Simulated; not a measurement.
# Y2F2Cl2, a composed functional: a self-consistent calculation at fixed positions

Program: an electronic-structure code (development build), plane waves with its own PAW datasets. The cell is a known structure type with other elements put in, then strained and with its atoms displaced. It was generated, and needn't be a real material.

## Input

Lengths are in Å, energies in eV and positions fractional. Keys for the starting density, mixing and convergence are left out.

```yaml
crystal:
  lattice:
    - [3.923006, 0.027033, -0.006712]
    - [0.027033, 3.873045, -0.003239]
    - [-0.011345, -0.005474, 6.578564]
  atoms:
    - { symbol: "Y", position: [0.997207, 0.483549, 0.173194] }
    - { symbol: "Y", position: [0.516461, 0.028444, 0.826774] }
    - { symbol: F, position: [0.973165, 0.012662, 0.007209] }
    - { symbol: F, position: [0.492188, 0.49485, 0.001972] }
    - { symbol: Cl, position: [0.984775, 0.484252, 0.644112] }
    - { symbol: Cl, position: [0.490175, 0.005126, 0.371847] }
kpoints:
  mp_grid: { grid: [5, 5, 3], shift: [0.5, 0.0, 0.5] }
magnetization:
  spin_polarized: false
scf:
  occupations: { method: fermi_dirac }
  lower_state_search: "off"
hamiltonian:
  pseudopotentials: { kind: paw }
  xc:
    exchange: { pbe: { weight: 1.0, kappa: 1.006, mu: 0.2646 } }
    correlation: pbe
basis:
  ecutwfc: 420
```

## Result

- Free energy: -11574.7690 eV per cell, -1929.1282 eV per atom (its zero depends on the PAW datasets)
- Energy extrapolated to zero smearing: -11574.6521 eV per cell
- Valence electrons: 50
- k-points at the start of the run: 38
- Spin: not polarised

Electrons near each atom are the smooth valence density's integral over a sphere (radii in Å: Y 1.40, F 0.96, Cl 1.28). The spheres may overlap, only waves up to 11 Å⁻¹ are summed, and the values aren't ionic charges.

| Atom | Electrons |
|---|---|
| Y 1 | 9.09 |
| Y 2 | 9.10 |
| F 3 | 6.83 |
| F 4 | 6.83 |
| Cl 5 | 6.29 |
| Cl 6 | 6.28 |

Long-wave Fourier components of the smooth valence density, as its integral over the cell times exp(-iG·r), in electrons:

| h k l | d, Å | Re | Im |
|---|---|---|---|
| 0 0 1 | 6.579 | 13.6 | 0.04 |
| 1 0 0 | 3.923 | -0.04 | 1.72 |
| 0 1 0 | 3.873 | -0.08 | -3.24 |
| 1 0 -1 | 3.374 | 1.20 | 5.52 |
| 1 0 1 | 3.364 | -0.69 | -3.62 |
| 0 1 -1 | 3.340 | -0.98 | -5.15 |
| 0 1 1 | 3.335 | 0.23 | 3.00 |
| 0 0 2 | 3.289 | 3.62 | -0.54 |
| 1 1 0 | 2.775 | -5.32 | 0.97 |
| 1 -1 0 | 2.737 | -5.49 | 1.14 |
| 1 1 -1 | 2.560 | 10.6 | 1.78 |
| 1 1 1 | 2.554 | 8.17 | 1.27 |
| 1 -1 -1 | 2.528 | 8.63 | 1.93 |
| 1 -1 1 | 2.526 | 9.61 | 1.00 |

This state isn't known to be the ground state.
